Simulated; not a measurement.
# O6Ga2Sn2, r2SCAN: a self-consistent calculation at fixed positions

Program: an electronic-structure code (development build), plane waves with its own PAW datasets. The cell is a known structure type with other elements put in, at an estimated volume, with no exact symmetry. It was generated, and needn't be a real material.

## Input

Lengths are in Å, energies in eV and positions fractional. Keys for the starting density, mixing and convergence are left out.

```yaml
crystal:
  lattice:
    - [1.62093011, 2.89561843, 0.01246197]
    - [-1.70272311, 2.9428419, 0.02923333]
    - [-0.06100172, 0.08755578, 12.23848138]
  atoms:
    - { symbol: O, position: [0.332692, 0.304388, 0.084246] }
    - { symbol: O, position: [0.7137, 0.630619, 0.59761] }
    - { symbol: O, position: [0.360234, 0.377862, 0.409436] }
    - { symbol: O, position: [0.528059, 0.710119, 0.906792] }
    - { symbol: O, position: [0.024293, 0.958811, 0.244592] }
    - { symbol: O, position: [0.975351, 0.028502, 0.748776] }
    - { symbol: Ga, position: [0.277801, 0.336377, 0.27945] }
    - { symbol: Ga, position: [0.648094, 0.638014, 0.749764] }
    - { symbol: Sn, position: [0.053655, 0.971965, 0.02925] }
    - { symbol: Sn, position: [0.931912, 0.998301, 0.515961] }
kpoints:
  mp_grid: { grid: [6, 6, 2], shift: [0.0, 0.0, 0.0] }
magnetization:
  spin_polarized: false
scf:
  occupations: { method: gaussian, width: 0.143 }
  lower_state_search: "off"
hamiltonian:
  pseudopotentials: { kind: paw }
  xc: r2scan
basis:
  ecutwfc: 500
```

## Result

- Free energy: -23066.7967 eV per cell, -2306.6797 eV per atom (its zero depends on the PAW datasets)
- Energy extrapolated to zero smearing: -23066.7796 eV per cell
- Valence electrons: 90
- k-points at the start of the run: 40
- Spin: not polarised

Electrons near each atom are the smooth valence density's integral over a sphere (radii in Å: O 0.95, Ga 1.40, Sn 1.40). The spheres may overlap, only waves up to 11 Å⁻¹ are summed, and the values aren't ionic charges.

| Atom | Electrons |
|---|---|
| O 1 | 5.83 |
| O 2 | 5.84 |
| O 3 | 5.91 |
| O 4 | 5.69 |
| O 5 | 5.76 |
| O 6 | 5.82 |
| Ga 7 | 13.40 |
| Ga 8 | 13.15 |
| Sn 9 | 12.56 |
| Sn 10 | 12.47 |

Long-wave Fourier components of the smooth valence density, as its integral over the cell times exp(-iG·r), in electrons:

| h k l | d, Å | Re | Im |
|---|---|---|---|
| 0 0 1 | 12.237 | -2.13 | -0.33 |
| 0 0 2 | 6.119 | -1.68 | -2.70 |
| 0 0 3 | 4.079 | 4.97 | -3.99 |
| 0 0 4 | 3.059 | 26.4 | -13.9 |
| 0 1 0 | 2.923 | 5.43 | 1.23 |
| 1 1 0 | 2.918 | 9.92 | -0.70 |
| 1 0 0 | 2.853 | 6.13 | -3.12 |
| 0 1 1 | 2.853 | -16.2 | 0.96 |
| 1 1 1 | 2.848 | 24.7 | -2.64 |
| 0 1 -1 | 2.833 | 23.4 | 4.15 |
| 1 1 -1 | 2.830 | -20.8 | -11.0 |
| 1 0 -1 | 2.780 | 22.2 | -2.57 |
| 1 0 1 | 2.778 | -25.7 | -11.8 |
| 0 1 2 | 2.654 | 13.4 | -5.00 |

This state isn't known to be the ground state.
